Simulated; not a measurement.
# Th2TeN2, HSE06: a self-consistent calculation at fixed positions

Program: an electronic-structure code (development build), plane waves with its own PAW datasets. The cell is strained, with displaced atoms. It was generated, and needn't be a real material.

## Input

Lengths are in Å, energies in eV and positions fractional. Keys for the starting density, mixing and convergence are left out.

```yaml
crystal:
  lattice:
    - [0.043232, 4.178641, -0.071906]
    - [4.13206, 0.043232, -0.028367]
    - [2.132734, 2.225226, -6.607157]
  atoms:
    - { symbol: Th, position: [0.271607, 0.326439, 0.343091] }
    - { symbol: Th, position: [0.691336, 0.648528, 0.65241] }
    - { symbol: Te, position: [0.049944, 0.905051, 0.998016] }
    - { symbol: "N", position: [0.26684, 0.694199, 0.500235] }
    - { symbol: "N", position: [0.723503, 0.269817, 0.503404] }
kpoints:
  mp_grid: { grid: [3, 3, 2], shift: [0, 0, 0] }
magnetization:
  spin_polarized: false
scf:
  occupations: { method: fermi_dirac }
hamiltonian:
  pseudopotentials: { kind: paw }
  xc: hse06
basis:
  ecutwfc: 420
```

## Result

The hybrid ran on the mesh above. Its free energy and density were then corrected to a 5×5×3 mesh, by adding the change that a PBE run showed between the two meshes.

- Free energy: -34232.2884 eV per cell, -6846.4577 eV per atom (its zero depends on the PAW datasets)
- Valence electrons: 50
- k-points at the start of the run: 10
- Spin: not polarised

Electrons near each atom are the smooth valence density's integral over a sphere (radii in Å: Th 1.40, Te 1.40, N 1.02). The spheres may overlap, only waves up to 11 Å⁻¹ are summed, and the values aren't ionic charges.

| Atom | Electrons |
|---|---|
| Th 1 | 8.77 |
| Th 2 | 8.77 |
| Te 3 | 14.17 |
| N 4 | 5.11 |
| N 5 | 5.14 |

Long-wave Fourier components of the smooth valence density, as its integral over the cell times exp(-iG·r), in electrons:

| h k l | d, Å | Re | Im |
|---|---|---|---|
| 0 0 1 | 6.554 | -5.67 | 0.14 |
| 1 0 1 | 4.019 | 4.31 | -4.55 |
| 0 1 1 | 3.955 | 6.89 | 6.46 |
| 1 0 0 | 3.940 | 7.01 | -3.99 |
| 0 1 0 | 3.925 | 1.33 | 5.84 |
| 0 0 2 | 3.277 | 14.6 | -0.03 |
| 1 0 2 | 3.072 | 16.4 | -1.60 |
| 0 1 2 | 3.022 | 13.5 | 6.17 |
| 0 1 -1 | 2.982 | 17.1 | 5.87 |
| 1 0 -1 | 2.968 | 16.9 | -2.22 |
| 1 1 1 | 2.967 | 9.14 | 3.33 |
| 1 -1 0 | 2.907 | 5.91 | -6.36 |
| 1 1 2 | 2.738 | 12.1 | 2.77 |
| 1 -1 1 | 2.672 | 9.51 | -7.17 |

This state isn't known to be the ground state.
